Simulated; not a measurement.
# WMnBa2O6, PBE +U: a self-consistent calculation at fixed positions

Program: an electronic-structure code (development build), plane waves with its own PAW datasets. The cell is a known structure type with other elements put in, then strained and with its atoms displaced. It was generated, and needn't be a real material.

## Input

Lengths are in Å, energies in eV and positions fractional. Keys for the starting density, mixing and convergence are left out.

```yaml
crystal:
  lattice:
    - [-2.892617, 2.983361, 4.201111]
    - [2.887249, -2.980757, 4.195465]
    - [2.943756, 3.031896, -4.199267]
  atoms:
    - { symbol: W, position: [0.015229, 0.013425, 0.025761] }
    - { symbol: Mn, position: [0.510975, 0.527023, 0.019441] }
    - { symbol: Ba, position: [0.746532, 0.272683, 0.505277] }
    - { symbol: Ba, position: [0.226015, 0.743103, 0.469482] }
    - { symbol: O, position: [0.221202, 0.222114, 0.469517] }
    - { symbol: O, position: [0.253568, 0.778139, 0.011387] }
    - { symbol: O, position: [0.768141, 0.749932, 0.501036] }
    - { symbol: O, position: [0.750231, 0.21978, 0.981061] }
    - { symbol: O, position: [0.230662, 0.249302, 0.01346] }
    - { symbol: O, position: [0.737645, 0.765944, 0.974314] }
kpoints:
  mp_grid: { grid: [4, 4, 4], shift: [0.5, 0.0, 0.0] }
magnetization:
  spin_polarized: true
scf:
  occupations: { method: fermi_dirac }
hamiltonian:
  pseudopotentials: { kind: paw }
  xc: pbe
  hubbard:
    projectors: all-electron-ortho-atomic
    sites:
      - { species: Mn, l: d, u_eff: 6.08 }
      - { species: W, l: d, u_eff: 3.89 }
    double_counting: amf
basis:
  ecutwfc: 420
```

## Result

- Free energy: -29600.3530 eV per cell, -2960.0353 eV per atom (its zero depends on the PAW datasets)
- Energy extrapolated to zero smearing: -29600.3530 eV per cell
- Valence electrons: 85
- k-points at the start of the run: 32
- Spin: collinear
- Total spin moment of the cell: about 1.0 μB

Electrons near each atom are the smooth valence density's integral over a sphere (radii in Å: W 1.40, Mn 1.40, Ba 1.40, O 0.95). The spheres may overlap, only waves up to 11 Å⁻¹ are summed, and the values aren't ionic charges. The spin moments are the program's own, from other spheres that don't overlap.

| Atom | Electrons | Spin moment, μB |
|---|---|---|
| W 1 | 13.03 | 0.01 |
| Mn 2 | 14.14 | 0.79 |
| Ba 3 | 7.36 | 0.00 |
| Ba 4 | 7.37 | 0.00 |
| O 5 | 5.72 | 0.01 |
| O 6 | 5.70 | 0.00 |
| O 7 | 5.65 | 0.02 |
| O 8 | 5.67 | 0.01 |
| O 9 | 5.68 | 0.00 |
| O 10 | 5.68 | 0.01 |

Long-wave Fourier components of the smooth valence density, as the integral over the cell of the density times exp(-iG·r), in electrons:

| h k l | d, Å | Re | Im |
|---|---|---|---|
| 1 0 0 | 4.891 | 0.27 | 0.17 |
| 0 1 -1 | 4.888 | 0.47 | 1.14 |
| 1 0 -1 | 4.792 | 0.26 | 0.04 |
| 0 1 0 | 4.786 | 0.20 | 1.49 |
| 0 0 1 | 4.223 | 20.9 | -4.22 |
| 1 1 -1 | 4.198 | 21.0 | -1.26 |
| 1 -1 0 | 4.151 | 21.1 | 0.79 |
| 1 -1 1 | 3.007 | 14.8 | 1.27 |
| 1 1 -2 | 2.978 | 15.4 | 0.58 |
| 1 1 0 | 2.977 | 14.7 | -5.05 |
| 2 0 -1 | 2.954 | 14.9 | -0.98 |
| 0 2 -1 | 2.950 | 15.1 | -1.44 |
| 1 -1 -1 | 2.915 | 14.5 | 6.30 |
| 0 1 -2 | 2.563 | -1.59 | 0.44 |

This state isn't known to be the ground state.
